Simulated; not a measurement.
# B2N2H10Br2, a composed functional: a self-consistent calculation at fixed positions

Program: an electronic-structure code (development build), plane waves with its own PAW datasets. The cell is a crystal's, with a point defect. It was generated, and needn't be a real material.

## Input

Lengths are in Å, energies in eV and positions fractional. Keys for the starting density, mixing and convergence are left out.

```yaml
crystal:
  lattice:
    - [0.139727, 4.853225, 0.09334]
    - [7.640882, -2.204331, 0.028227]
    - [0.915925, -0.064827, -4.732697]
  atoms:
    - { symbol: B, position: [0.490554, 0.952526, 0.648672] }
    - { symbol: B, position: [0.518506, 0.057981, 0.341963] }
    - { symbol: "N", position: [0.377003, 0.745414, 0.637205] }
    - { symbol: H, position: [0.632624, 0.240242, 0.371853] }
    - { symbol: Br, position: [0.131376, 0.30234, 0.83526] }
    - { symbol: Br, position: [0.848887, 0.695659, 0.178952] }
    - { symbol: H, position: [0.652317, 0.964057, 0.755213] }
    - { symbol: H, position: [0.689876, 0.03625, 0.242308] }
    - { symbol: H, position: [0.360472, 0.042868, 0.242482] }
    - { symbol: H, position: [0.322983, 0.964192, 0.747512] }
    - { symbol: H, position: [0.330568, 0.666855, 0.850065] }
    - { symbol: H, position: [0.667229, 0.342524, 0.174055] }
    - { symbol: "N", position: [0.523027, 0.713396, 0.531582] }
    - { symbol: H, position: [0.808824, 0.291974, 0.468595] }
    - { symbol: H, position: [0.475158, 0.291549, 0.47323] }
    - { symbol: H, position: [0.199969, 0.716708, 0.531413] }
kpoints:
  mp_grid: { grid: [4, 3, 4], shift: [0.5, 0.5, 0.5] }
magnetization:
  spin_polarized: false
scf:
  occupations: { method: methfessel_paxton, width: 0.1058 }
  lower_state_search: "off"
hamiltonian:
  pseudopotentials: { kind: paw }
  xc: { exchange: r2scan, correlation: pbesol }
total_charge: -2
basis:
  ecutwfc: 500
```

## Result

- Free energy: -6821.2835 eV per cell, -426.3302 eV per atom (its zero depends on the PAW datasets)
- Energy extrapolated to zero smearing: -6821.2830 eV per cell
- Valence electrons: 42
- k-points at the start of the run: 24
- Spin: not polarised

Electrons near each atom are the smooth valence density's integral over a sphere (radii in Å: B 1.15, N 1.02, H 0.66, Br 1.40). The spheres may overlap, only waves up to 11 Å⁻¹ are summed, and the values aren't ionic charges.

| Atom | Electrons |
|---|---|
| B 1 | 4.48 |
| B 2 | 4.12 |
| N 3 | 6.86 |
| H 4 | 0.78 |
| Br 5 | 6.07 |
| Br 6 | 6.20 |
| H 7 | 1.09 |
| H 8 | 0.96 |
| H 9 | 1.12 |
| H 10 | 1.01 |
| H 11 | 0.88 |
| H 12 | 0.57 |
| N 13 | 6.26 |
| H 14 | 0.60 |
| H 15 | 0.59 |
| H 16 | 1.05 |

Long-wave Fourier components of the smooth valence density, as its integral over the cell times exp(-iG·r), in electrons:

| h k l | d, Å | Re | Im |
|---|---|---|---|
| 0 1 0 | 7.573 | 1.96 | 7.19 |
| 0 0 1 | 4.739 | -6.53 | 2.85 |
| 1 0 0 | 4.702 | -8.69 | -1.07 |
| 1 -1 0 | 4.531 | -4.71 | 5.78 |
| 0 1 1 | 4.393 | -2.62 | -5.46 |
| 0 2 0 | 3.787 | -10.9 | -1.95 |
| 0 1 -1 | 3.724 | -1.63 | -5.01 |
| 1 1 0 | 3.612 | -6.27 | -5.49 |
| 1 -1 -1 | 3.433 | 15.0 | -2.14 |
| 1 -2 0 | 3.389 | -3.33 | -0.22 |
| 1 0 1 | 3.371 | 17.9 | -1.26 |
| 1 0 -1 | 3.305 | 0.86 | 2.65 |
| 0 2 1 | 3.262 | -1.89 | -0.99 |
| 1 -1 1 | 3.137 | -4.96 | -5.02 |

This state isn't known to be the ground state.
